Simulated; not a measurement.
# Cs2La2Cd2Sb6, PBE: a self-consistent calculation at fixed positions

Program: an electronic-structure code (development build), plane waves with its own PAW datasets. The cell is a known structure type with other elements put in, then strained and with its atoms displaced. It was generated, and needn't be a real material.

## Input

Lengths are in Å, energies in eV and positions fractional. Keys for the starting density, mixing and convergence are left out.

```yaml
crystal:
  lattice:
    - [4.43257, -0.055271, -0.041868]
    - [2.315778, -7.9885, 0.171163]
    - [0.109815, 0.279899, -11.495144]
  atoms:
    - { symbol: Cs, position: [0.72485, 0.441466, 0.719394] }
    - { symbol: Cs, position: [0.212543, 0.506858, 0.230922] }
    - { symbol: La, position: [0.016471, 0.974181, 0.488623] }
    - { symbol: La, position: [0.940244, 0.989776, 0.975116] }
    - { symbol: Cd, position: [0.479282, 0.126838, 0.764308] }
    - { symbol: Cd, position: [0.558043, 0.875487, 0.265001] }
    - { symbol: Sb, position: [0.091701, 0.890472, 0.757365] }
    - { symbol: Sb, position: [0.909849, 0.0827, 0.251675] }
    - { symbol: Sb, position: [0.398486, 0.2466, 0.574794] }
    - { symbol: Sb, position: [0.593336, 0.753317, 0.06224] }
    - { symbol: Sb, position: [0.64862, 0.743829, 0.438469] }
    - { symbol: Sb, position: [0.436056, 0.253011, 0.937729] }
kpoints:
  mp_grid: { grid: [4, 3, 2], shift: [0.5, 0.5, 0.5] }
magnetization:
  spin_polarized: false
scf:
  occupations: { method: gaussian, width: 0.0692 }
  lower_state_search: "off"
hamiltonian:
  pseudopotentials: { kind: paw }
  xc: pbe
basis:
  ecutwfc: 420
```

## Result

- Free energy: -79252.3068 eV per cell, -6604.3589 eV per atom (its zero depends on the PAW datasets)
- Energy extrapolated to zero smearing: -79252.2877 eV per cell
- Valence electrons: 170
- k-points at the start of the run: 12
- Spin: not polarised

Electrons near each atom are the smooth valence density's integral over a sphere (radii in Å: Cs 1.40, La 1.40, Cd 1.40, Sb 1.40). The spheres may overlap, only waves up to 11 Å⁻¹ are summed, and the values aren't ionic charges.

| Atom | Electrons |
|---|---|
| Cs 1 | 6.78 |
| Cs 2 | 6.71 |
| La 3 | 8.40 |
| La 4 | 8.55 |
| Cd 5 | 19.42 |
| Cd 6 | 19.29 |
| Sb 7 | 13.28 |
| Sb 8 | 13.19 |
| Sb 9 | 13.33 |
| Sb 10 | 13.23 |
| Sb 11 | 13.46 |
| Sb 12 | 13.56 |

Long-wave Fourier components of the smooth valence density, as its integral over the cell times exp(-iG·r), in electrons:

| h k l | d, Å | Re | Im |
|---|---|---|---|
| 0 0 1 | 11.483 | 0.20 | 1.88 |
| 0 1 0 | 7.952 | 52.7 | 1.43 |
| 0 1 -1 | 6.692 | -33.7 | -2.66 |
| 0 1 1 | 6.393 | 35.3 | -2.78 |
| 0 0 2 | 5.742 | -21.8 | 6.29 |
| 0 1 -2 | 4.767 | -16.2 | -7.80 |
| 0 1 2 | 4.551 | -21.9 | 13.8 |
| 1 1 0 | 4.297 | -17.6 | 12.1 |
| 1 0 0 | 4.240 | -35.0 | 9.51 |
| 1 1 1 | 4.032 | -18.5 | 11.4 |
| 1 0 1 | 4.020 | 16.4 | -4.54 |
| 1 1 -1 | 4.016 | 26.2 | -1.79 |
| 0 2 0 | 3.976 | -16.6 | 6.23 |
| 1 0 -1 | 3.937 | -23.6 | 3.76 |

This state isn't known to be the ground state.
